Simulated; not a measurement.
# YPd2Si2, PBE: a self-consistent calculation at fixed positions

Program: an electronic-structure code (development build), plane waves with its own PAW datasets. The cell is strained, with displaced atoms. It was generated, and needn't be a real material.

## Input

Lengths are in Å, energies in eV and positions fractional. Keys for the starting density, mixing and convergence are left out.

```yaml
crystal:
  lattice:
    - [0.002715, 4.023978, -0.019117]
    - [4.258004, 0.002715, -0.059887]
    - [2.201803, 2.036152, -5.227359]
  atoms:
    - { symbol: "Y", position: [0.047121, 0.997008, 0.961333] }
    - { symbol: Pd, position: [0.739662, 0.214168, 0.529695] }
    - { symbol: Pd, position: [0.257767, 0.754037, 0.480949] }
    - { symbol: Si, position: [0.334985, 0.36325, 0.26525] }
    - { symbol: Si, position: [0.620034, 0.584401, 0.777509] }
kpoints:
  mp_grid: { grid: [5, 5, 4], shift: [0.5, 0.5, 0.0] }
magnetization:
  spin_polarized: false
scf:
  occupations: { method: fermi_dirac }
  lower_state_search: "off"
hamiltonian:
  pseudopotentials: { kind: paw }
  xc: pbe
basis:
  ecutwfc: 420
```

## Result

- Free energy: -19070.2316 eV per cell, -3814.0463 eV per atom (its zero depends on the PAW datasets)
- Energy extrapolated to zero smearing: -19070.1850 eV per cell
- Valence electrons: 55
- k-points at the start of the run: 51
- Spin: not polarised

Electrons near each atom are the smooth valence density's integral over a sphere (radii in Å: Y 1.40, Pd 1.40, Si 1.40). The spheres may overlap, only waves up to 11 Å⁻¹ are summed, and the values aren't ionic charges.

| Atom | Electrons |
|---|---|
| Y 1 | 8.83 |
| Pd 2 | 17.58 |
| Pd 3 | 17.52 |
| Si 4 | 3.66 |
| Si 5 | 3.54 |

Long-wave Fourier components of the smooth valence density, as its integral over the cell times exp(-iG·r), in electrons:

| h k l | d, Å | Re | Im |
|---|---|---|---|
| 0 0 1 | 5.186 | -22.2 | 2.98 |
| 0 1 1 | 3.977 | 4.79 | 1.75 |
| 0 1 0 | 3.900 | 7.32 | 0.00 |
| 1 0 1 | 3.763 | 1.04 | -0.32 |
| 1 0 0 | 3.740 | 2.50 | -2.24 |
| 1 1 1 | 2.926 | -15.8 | -1.52 |
| 1 -1 0 | 2.922 | -16.0 | 0.50 |
| 0 1 2 | 2.721 | 1.26 | 2.01 |
| 0 1 -1 | 2.648 | -0.60 | -1.52 |
| 1 0 2 | 2.634 | 10.2 | 0.44 |
| 1 0 -1 | 2.611 | 8.93 | -1.80 |
| 0 0 2 | 2.593 | 22.0 | 1.12 |
| 1 1 2 | 2.577 | 24.4 | 1.71 |
| 1 -1 -1 | 2.560 | 23.4 | -3.45 |

This state isn't known to be the ground state.
